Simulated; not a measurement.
# I2Zr2O3H8, a composed functional: a self-consistent calculation at fixed positions

Program: an electronic-structure code (development build), plane waves with its own PAW datasets. The cell is a crystal's, with a point defect. It was generated, and needn't be a real material.

## Input

Lengths are in Å, energies in eV and positions fractional. Keys for the starting density, mixing and convergence are left out.

```yaml
crystal:
  lattice:
    - [5.446468, -0.039101, -0.160582]
    - [2.622331, 6.55941, -0.0008]
    - [0.919322, 3.294292, 6.158606]
  atoms:
    - { symbol: I, position: [0.246281, 0.128909, 0.225616] }
    - { symbol: I, position: [0.74704, 0.861154, 0.778576] }
    - { symbol: Zr, position: [0.292047, 0.406661, 0.480565] }
    - { symbol: Zr, position: [0.70404, 0.58868, 0.520762] }
    - { symbol: O, position: [0.015839, 0.291394, 0.691305] }
    - { symbol: O, position: [0.606693, 0.478383, 0.308236] }
    - { symbol: O, position: [0.395869, 0.513207, 0.693312] }
    - { symbol: H, position: [0.976817, 0.710193, 0.170532] }
    - { symbol: H, position: [0.02064, 0.287086, 0.835159] }
    - { symbol: H, position: [0.075444, 0.817031, 0.27984] }
    - { symbol: H, position: [0.925989, 0.1781, 0.712418] }
    - { symbol: H, position: [0.565228, 0.626223, 0.175175] }
    - { symbol: H, position: [0.444992, 0.365647, 0.830236] }
    - { symbol: H, position: [0.729105, 0.364285, 0.266679] }
    - { symbol: H, position: [0.272165, 0.635961, 0.735866] }
kpoints:
  mp_grid: { grid: [4, 3, 3], shift: [0.5, 0.5, 0.0] }
magnetization:
  spin_polarized: false
scf:
  occupations: { method: cold, width: 0.2354 }
  lower_state_search: "off"
hamiltonian:
  pseudopotentials: { kind: paw }
  xc:
    exchange: { pbe: { weight: 1.0, kappa: 0.66, mu: 0.2316 } }
    correlation: { pbe: { weight: 1.0, beta: 0.0582 } }
basis:
  ecutwfc: 420
```

## Result

- Free energy: -25257.1080 eV per cell, -1683.8072 eV per atom (its zero depends on the PAW datasets)
- Energy extrapolated to zero smearing: -25257.1054 eV per cell
- Valence electrons: 84
- k-points at the start of the run: 18
- Spin: not polarised

Electrons near each atom are the smooth valence density's integral over a sphere (radii in Å: I 1.40, Zr 1.40, O 0.95, H 0.66). The spheres may overlap, only waves up to 11 Å⁻¹ are summed, and the values aren't ionic charges.

| Atom | Electrons |
|---|---|
| I 1 | 15.07 |
| I 2 | 15.06 |
| Zr 3 | 10.38 |
| Zr 4 | 10.45 |
| O 5 | 6.08 |
| O 6 | 6.10 |
| O 7 | 6.05 |
| H 8 | 0.55 |
| H 9 | 0.95 |
| H 10 | 0.54 |
| H 11 | 0.90 |
| H 12 | 1.02 |
| H 13 | 1.00 |
| H 14 | 0.98 |
| H 15 | 0.86 |

Long-wave Fourier components of the smooth valence density, as its integral over the cell times exp(-iG·r), in electrons:

| h k l | d, Å | Re | Im |
|---|---|---|---|
| 0 0 1 | 6.144 | -19.6 | 4.83 |
| 0 1 1 | 5.832 | 6.93 | 0.58 |
| 0 1 0 | 5.767 | -11.0 | -4.90 |
| 1 0 0 | 5.053 | -6.32 | -0.54 |
| 1 1 0 | 4.747 | -15.7 | -5.52 |
| 1 1 1 | 4.490 | -16.9 | -0.72 |
| 1 0 -1 | 4.090 | 24.4 | -3.12 |
| 1 0 1 | 3.739 | -13.3 | 4.02 |
| 0 1 2 | 3.498 | -21.7 | 3.99 |
| 0 1 -1 | 3.457 | 29.4 | 3.93 |
| 1 -1 -1 | 3.380 | 18.0 | -1.13 |
| 1 2 1 | 3.375 | -5.79 | -4.65 |
| 1 1 -1 | 3.295 | 11.3 | 3.91 |
| 0 2 1 | 3.289 | -27.8 | -5.63 |

This state isn't known to be the ground state.
